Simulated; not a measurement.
# Si2K6, HSE06: a self-consistent calculation at fixed positions

Program: an electronic-structure code (development build), plane waves with its own PAW datasets. The cell is a known structure type with other elements put in, at an estimated volume. It was generated, and needn't be a real material.

## Input

Lengths are in Å, energies in eV and positions fractional. Keys for the starting density, mixing and convergence are left out.

```yaml
crystal:
  lattice:
    - [7.157965, 0.0, 0.0]
    - [-3.578983, 6.198983, 0.0]
    - [-3.578983, 2.066328, 6.3406]
  atoms:
    - { symbol: Si, position: [0.0, 0.0, 0.0] }
    - { symbol: Si, position: [0.5, 0.5, 0.5] }
    - { symbol: K, position: [0.8584, 0.75, 0.75] }
    - { symbol: K, position: [0.25, 0.3584, 0.75] }
    - { symbol: K, position: [0.6416, 0.1416, 0.75] }
    - { symbol: K, position: [0.1416, 0.25, 0.25] }
    - { symbol: K, position: [0.75, 0.6416, 0.25] }
    - { symbol: K, position: [0.3584, 0.8584, 0.25] }
kpoints:
  mp_grid: { grid: [2, 2, 2], shift: [0, 0, 0] }
magnetization:
  spin_polarized: false
scf:
  occupations: { method: gaussian, width: 0.0185 }
hamiltonian:
  pseudopotentials: { kind: paw }
  xc: hse06
basis:
  ecutwfc: 420
```

## Result

The hybrid ran on the mesh above. Its free energy and density were then corrected to a 3×3×3 mesh, by adding the change that a PBE run showed between the two meshes.

- Free energy: -10495.3652 eV per cell, -1311.9207 eV per atom (its zero depends on the PAW datasets)
- Valence electrons: 62
- k-points at the start of the run: 4
- Spin: not polarised

Electrons near each atom are the smooth valence density's integral over a sphere (radii in Å: Si 1.40, K 1.40). The spheres may overlap, only waves up to 11 Å⁻¹ are summed, and the values aren't ionic charges.

| Atom | Electrons |
|---|---|
| Si 1 | 3.32 |
| Si 2 | 3.32 |
| K 3 | 8.00 |
| K 4 | 8.00 |
| K 5 | 8.00 |
| K 6 | 8.00 |
| K 7 | 8.00 |
| K 8 | 8.00 |

Long-wave Fourier components of the smooth valence density, as its integral over the cell times exp(-iG·r), in electrons:

| h k l | d, Å | Re | Im |
|---|---|---|---|
| 0 1 1 | 5.193 | 13.9 | 0.00 |
| 1 0 -1 | 5.193 | 13.9 | 0.00 |
| 1 -1 0 | 5.193 | 13.9 | 0.00 |
| 0 1 -1 | 3.773 | -2.74 | 0.00 |
| 1 0 1 | 3.773 | -2.74 | 0.00 |
| 1 -1 -2 | 3.773 | -2.74 | 0.00 |
| 1 1 0 | 3.579 | -12.1 | 0.00 |
| 2 -1 -1 | 3.579 | -12.1 | 0.00 |
| 1 -2 -1 | 3.579 | -12.1 | 0.00 |
| 0 0 2 | 3.170 | -29.4 | 0.00 |
| 1 1 -1 | 3.117 | 23.4 | 0.00 |
| 1 1 1 | 3.117 | -23.4 | 0.00 |
| 1 -2 0 | 3.117 | -23.4 | 0.00 |
| 1 -2 -2 | 3.117 | 23.4 | 0.00 |

This state isn't known to be the ground state.
